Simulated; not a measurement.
# Si6N8, r2SCAN: a self-consistent calculation at fixed positions

Program: an electronic-structure code (development build), plane waves with its own PAW datasets. The cell is strained, with displaced atoms. It was generated, and needn't be a real material.

## Input

Lengths are in Å, energies in eV and positions fractional. Keys for the starting density, mixing and convergence are left out.

```yaml
crystal:
  lattice:
    - [3.711186, 6.416636, 0.006892]
    - [-3.729331, 6.427112, 0.003159]
    - [0.001427, 0.002219, 2.834262]
  atoms:
    - { symbol: Si, position: [0.751703, 0.405478, 0.235086] }
    - { symbol: Si, position: [0.589054, 0.155689, 0.748376] }
    - { symbol: Si, position: [0.804435, 0.789964, 0.218775] }
    - { symbol: Si, position: [0.22637, 0.642127, 0.732576] }
    - { symbol: Si, position: [0.405386, 0.826113, 0.222539] }
    - { symbol: Si, position: [0.173763, 0.238329, 0.692506] }
    - { symbol: "N", position: [0.034694, 0.281765, 0.27239] }
    - { symbol: "N", position: [0.698736, 0.329245, 0.788313] }
    - { symbol: "N", position: [0.693242, 0.010883, 0.261152] }
    - { symbol: "N", position: [0.973944, 0.698121, 0.730707] }
    - { symbol: "N", position: [0.297669, 0.67134, 0.222546] }
    - { symbol: "N", position: [0.347675, 0.963307, 0.797784] }
    - { symbol: "N", position: [0.6411, 0.682696, 0.334698] }
    - { symbol: "N", position: [0.324252, 0.352817, 0.762255] }
kpoints:
  mp_grid: { grid: [3, 3, 6], shift: [0.5, 0.0, 0.0] }
magnetization:
  spin_polarized: false
scf:
  occupations: { method: fermi_dirac }
  lower_state_search: "off"
hamiltonian:
  pseudopotentials: { kind: paw }
  xc: r2scan
basis:
  ecutwfc: 500
```

## Result

- Free energy: -6922.3603 eV per cell, -494.4543 eV per atom (its zero depends on the PAW datasets)
- Energy extrapolated to zero smearing: -6922.3603 eV per cell
- Valence electrons: 64
- k-points at the start of the run: 28
- Spin: not polarised

Electrons near each atom are the smooth valence density's integral over a sphere (radii in Å: Si 1.40, N 1.02). The spheres may overlap, only waves up to 11 Å⁻¹ are summed, and the values aren't ionic charges.

| Atom | Electrons |
|---|---|
| Si 1 | 5.89 |
| Si 2 | 5.47 |
| Si 3 | 6.53 |
| Si 4 | 6.52 |
| Si 5 | 7.07 |
| Si 6 | 6.04 |
| N 7 | 5.45 |
| N 8 | 5.50 |
| N 9 | 5.71 |
| N 10 | 5.35 |
| N 11 | 5.70 |
| N 12 | 5.50 |
| N 13 | 5.48 |
| N 14 | 5.28 |

Long-wave Fourier components of the smooth valence density, as its integral over the cell times exp(-iG·r), in electrons:

| h k l | d, Å | Re | Im |
|---|---|---|---|
| 0 1 0 | 6.446 | -2.81 | 1.81 |
| 1 0 0 | 6.430 | -5.08 | -0.21 |
| 1 1 0 | 6.422 | -3.29 | -0.10 |
| 1 -1 0 | 3.720 | -4.82 | 2.95 |
| 1 2 0 | 3.715 | -6.89 | -0.48 |
| 2 1 0 | 3.706 | -5.01 | 1.57 |
| 0 2 0 | 3.223 | -10.1 | 1.49 |
| 2 0 0 | 3.215 | -8.98 | -0.56 |
| 2 2 0 | 3.211 | -9.97 | 0.06 |
| 0 0 1 | 2.834 | -0.11 | 0.02 |
| 1 0 1 | 2.595 | 3.73 | -2.08 |
| 0 1 -1 | 2.595 | -4.03 | 0.16 |
| 0 1 1 | 2.595 | 5.81 | -2.48 |
| 1 1 1 | 2.595 | -3.10 | -0.04 |

This state isn't known to be the ground state.
